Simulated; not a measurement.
# Li2O2Cu, a composed functional: a self-consistent calculation at fixed positions

Program: an electronic-structure code (development build), plane waves with its own PAW datasets. The cell matches entry 1540095 of the Crystallography Open Database, at 1.023 times its volume per atom.

## Input

Lengths are in Å, energies in eV and positions fractional. Keys for the starting density, mixing and convergence are left out.

```yaml
crystal:
  lattice:
    - [-1.82992621, 1.43106255, 4.69749243]
    - [1.82992621, -1.43106255, 4.69749243]
    - [1.82992621, 1.43106255, -4.69749243]
  atoms:
    - { symbol: Li, position: [0.7187, 0.7187, 0.0] }
    - { symbol: Li, position: [0.2813, 0.2813, 0.0] }
    - { symbol: O, position: [0.6427, 0.1427, 0.5] }
    - { symbol: O, position: [0.3573, 0.8573, 0.5] }
    - { symbol: Cu, position: [0.0, 0.0, 0.0], spin: 1.0 }
kpoints:
  mp_grid: { grid: [7, 5, 8], shift: [0, 0, 0] }
magnetization:
  spin_polarized: true
scf:
  occupations: { method: fermi_dirac }
hamiltonian:
  pseudopotentials: { kind: paw }
  xc: { exchange: pbe, correlation: pbe, exx: { coeff: 0.42 } }
basis:
  ecutwfc: 420
```

## Result

- Free energy: -8170.7646 eV per cell, -1634.1529 eV per atom (its zero depends on the PAW datasets)
- Energy extrapolated to zero smearing: -8170.7646 eV per cell
- Valence electrons: 37
- k-points at the start of the run: 141
- Spin: collinear
- Total spin moment of the cell: about 1.0 μB

Electrons near each atom are the smooth valence density's integral over a sphere (radii in Å: Li 1.40, O 0.95, Cu 1.40). The spheres may overlap, only waves up to 11 Å⁻¹ are summed, and the values aren't ionic charges. The spin moments are the program's own, from other spheres that don't overlap.

| Atom | Electrons | Spin moment, μB |
|---|---|---|
| Li 1 | 3.95 | 0.00 |
| Li 2 | 3.95 | 0.00 |
| O 3 | 5.78 | 0.12 |
| O 4 | 5.78 | 0.12 |
| Cu 5 | 18.94 | 0.79 |

Long-wave Fourier components of the smooth valence density, as its integral over the cell times exp(-iG·r), in electrons:

| h k l | d, Å | Re | Im |
|---|---|---|---|
| 1 1 -1 | 4.697 | 9.85 | 0.00 |
| 0 1 0 | 3.410 | 20.6 | 0.00 |
| 1 0 -1 | 3.410 | 20.6 | 0.00 |
| 0 1 -1 | 2.738 | 7.72 | 0.00 |
| 1 0 0 | 2.738 | 7.72 | 0.00 |
| 1 2 -1 | 2.380 | 7.83 | 0.00 |
| 2 1 -2 | 2.380 | 7.83 | 0.00 |
| 2 2 -2 | 2.349 | 8.40 | 0.00 |
| 0 0 1 | 2.255 | 8.56 | 0.00 |
| 1 -1 0 | 2.255 | 8.56 | 0.00 |
| 1 2 -2 | 2.113 | 19.6 | 0.00 |
| 2 1 -1 | 2.113 | 19.6 | 0.00 |
| 0 2 -1 | 2.033 | 10.1 | 0.00 |
| 1 1 0 | 2.033 | 10.1 | 0.00 |

This state isn't known to be the ground state.
